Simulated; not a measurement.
# Co2Sc2, r2SCAN: a self-consistent calculation at fixed positions

Program: an electronic-structure code (development build), plane waves with its own PAW datasets. The cell is disordered. It was generated, and needn't be a real material.

## Input

Lengths are in Å, energies in eV and positions fractional. Keys for the starting density, mixing and convergence are left out.

```yaml
crystal:
  lattice:
    - [4.838791, 0.520026, -0.530693]
    - [-0.796912, 3.768524, -0.558336]
    - [0.956836, -0.281039, 3.595096]
  atoms:
    - { symbol: Co, position: [0.781944, 0.492512, 0.010117] }
    - { symbol: Co, position: [0.895953, 0.915002, 0.544422] }
    - { symbol: Sc, position: [0.442617, 0.592325, 0.608934] }
    - { symbol: Sc, position: [0.186803, 0.165497, 0.061111] }
kpoints:
  mp_grid: { grid: [4, 5, 5], shift: [0.0, 0.5, 0.5] }
magnetization:
  spin_polarized: false
scf:
  occupations: { method: fermi_dirac, width: 0.0104 }
  lower_state_search: "off"
hamiltonian:
  pseudopotentials: { kind: paw }
  xc: r2scan
basis:
  ecutwfc: 500
```

## Result

- Free energy: -14541.3918 eV per cell, -3635.3479 eV per atom (its zero depends on the PAW datasets)
- Energy extrapolated to zero smearing: -14541.3905 eV per cell
- Valence electrons: 56
- k-points at the start of the run: 51
- Spin: not polarised

Electrons near each atom are the smooth valence density's integral over a sphere (radii in Å: Co 1.39, Sc 1.40). The spheres may overlap, only waves up to 11 Å⁻¹ are summed, and the values aren't ionic charges.

| Atom | Electrons |
|---|---|
| Co 1 | 16.71 |
| Co 2 | 16.73 |
| Sc 3 | 9.80 |
| Sc 4 | 9.83 |

Long-wave Fourier components of the smooth valence density, as its integral over the cell times exp(-iG·r), in electrons:

| h k l | d, Å | Re | Im |
|---|---|---|---|
| 1 0 0 | 4.841 | 10.2 | 13.0 |
| 0 1 0 | 3.750 | -4.38 | 4.09 |
| 0 0 1 | 3.571 | 1.58 | 4.72 |
| 1 0 1 | 3.060 | -2.41 | -0.74 |
| 1 -1 0 | 3.037 | 19.6 | -6.56 |
| 0 1 -1 | 2.996 | -10.0 | -13.8 |
| 1 1 0 | 2.897 | 5.15 | -6.98 |
| 1 -1 1 | 2.728 | -16.0 | -13.7 |
| 1 0 -1 | 2.718 | 1.46 | 3.13 |
| 2 0 0 | 2.420 | -6.91 | 14.5 |
| 1 1 -1 | 2.399 | -7.92 | -29.0 |
| 0 1 1 | 2.308 | -18.9 | -12.1 |
| 2 0 1 | 2.130 | -22.6 | -6.01 |
| 1 1 1 | 2.125 | -14.9 | -16.5 |

This state isn't known to be the ground state.
